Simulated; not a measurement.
# Al2S8Ge2, r2SCAN: a self-consistent calculation at fixed positions

Program: an electronic-structure code (development build), plane waves with its own PAW datasets. The cell is a known structure type with other elements put in, at an estimated volume. It was generated, and needn't be a real material.

## Input

Lengths are in Å, energies in eV and positions fractional. Keys for the starting density, mixing and convergence are left out.

```yaml
crystal:
  lattice:
    - [5.567379, 0.0, 0.0]
    - [0.0, 5.626923, 0.0]
    - [0.0, 0.0, 8.981244]
  atoms:
    - { symbol: Al, position: [0.5, 0.0, 0.5] }
    - { symbol: S, position: [0.2, 0.26, 0.125] }
    - { symbol: S, position: [0.8, 0.74, 0.125] }
    - { symbol: S, position: [0.2, 0.74, 0.875] }
    - { symbol: S, position: [0.8, 0.26, 0.875] }
    - { symbol: Al, position: [0.0, 0.0, 0.0] }
    - { symbol: S, position: [0.74, 0.8, 0.63] }
    - { symbol: S, position: [0.26, 0.2, 0.63] }
    - { symbol: S, position: [0.74, 0.2, 0.37] }
    - { symbol: S, position: [0.26, 0.8, 0.37] }
    - { symbol: Ge, position: [0.0, 0.5, 0.0] }
    - { symbol: Ge, position: [0.0, 0.0, 0.5] }
kpoints:
  mp_grid: { grid: [3, 3, 2], shift: [0.5, 0.0, 0.5] }
magnetization:
  spin_polarized: false
scf:
  occupations: { method: gaussian, width: 0.0188 }
  lower_state_search: "off"
hamiltonian:
  pseudopotentials: { kind: paw }
  xc: r2scan
basis:
  ecutwfc: 500
```

## Result

- Free energy: -16937.1371 eV per cell, -1411.4281 eV per atom (its zero depends on the PAW datasets)
- Energy extrapolated to zero smearing: -16937.1361 eV per cell
- Valence electrons: 82
- k-points at the start of the run: 4
- Spin: not polarised

Electrons near each atom are the smooth valence density's integral over a sphere (radii in Å: Al 1.40, S 1.32, Ge 1.40). The spheres may overlap, only waves up to 11 Å⁻¹ are summed, and the values aren't ionic charges.

| Atom | Electrons |
|---|---|
| Al 1 | 3.39 |
| S 2 | 5.54 |
| S 3 | 5.54 |
| S 4 | 5.54 |
| S 5 | 5.54 |
| Al 6 | 3.04 |
| S 7 | 5.47 |
| S 8 | 5.47 |
| S 9 | 5.47 |
| S 10 | 5.47 |
| Ge 11 | 14.14 |
| Ge 12 | 13.65 |

Long-wave Fourier components of the smooth valence density, as its integral over the cell times exp(-iG·r), in electrons:

| h k l | d, Å | Re | Im |
|---|---|---|---|
| 0 0 1 | 8.981 | 0.50 | 0.00 |
| 0 1 0 | 5.627 | 8.23 | 0.00 |
| 1 0 0 | 5.567 | 28.9 | 0.00 |
| 0 1 1 | 4.768 | -27.8 | 0.00 |
| 0 1 -1 | 4.768 | -27.8 | 0.00 |
| 1 0 1 | 4.732 | 7.48 | 0.00 |
| 1 0 -1 | 4.732 | 7.48 | 0.00 |
| 0 0 2 | 4.491 | 24.8 | 0.00 |
| 1 1 0 | 3.958 | -0.66 | 0.00 |
| 1 -1 0 | 3.958 | -0.66 | 0.00 |
| 1 1 1 | 3.622 | -19.2 | -0.27 |
| 1 1 -1 | 3.622 | -19.2 | 0.27 |
| 1 -1 1 | 3.622 | -19.2 | 0.27 |
| 1 -1 -1 | 3.622 | -19.2 | -0.27 |

This state isn't known to be the ground state.
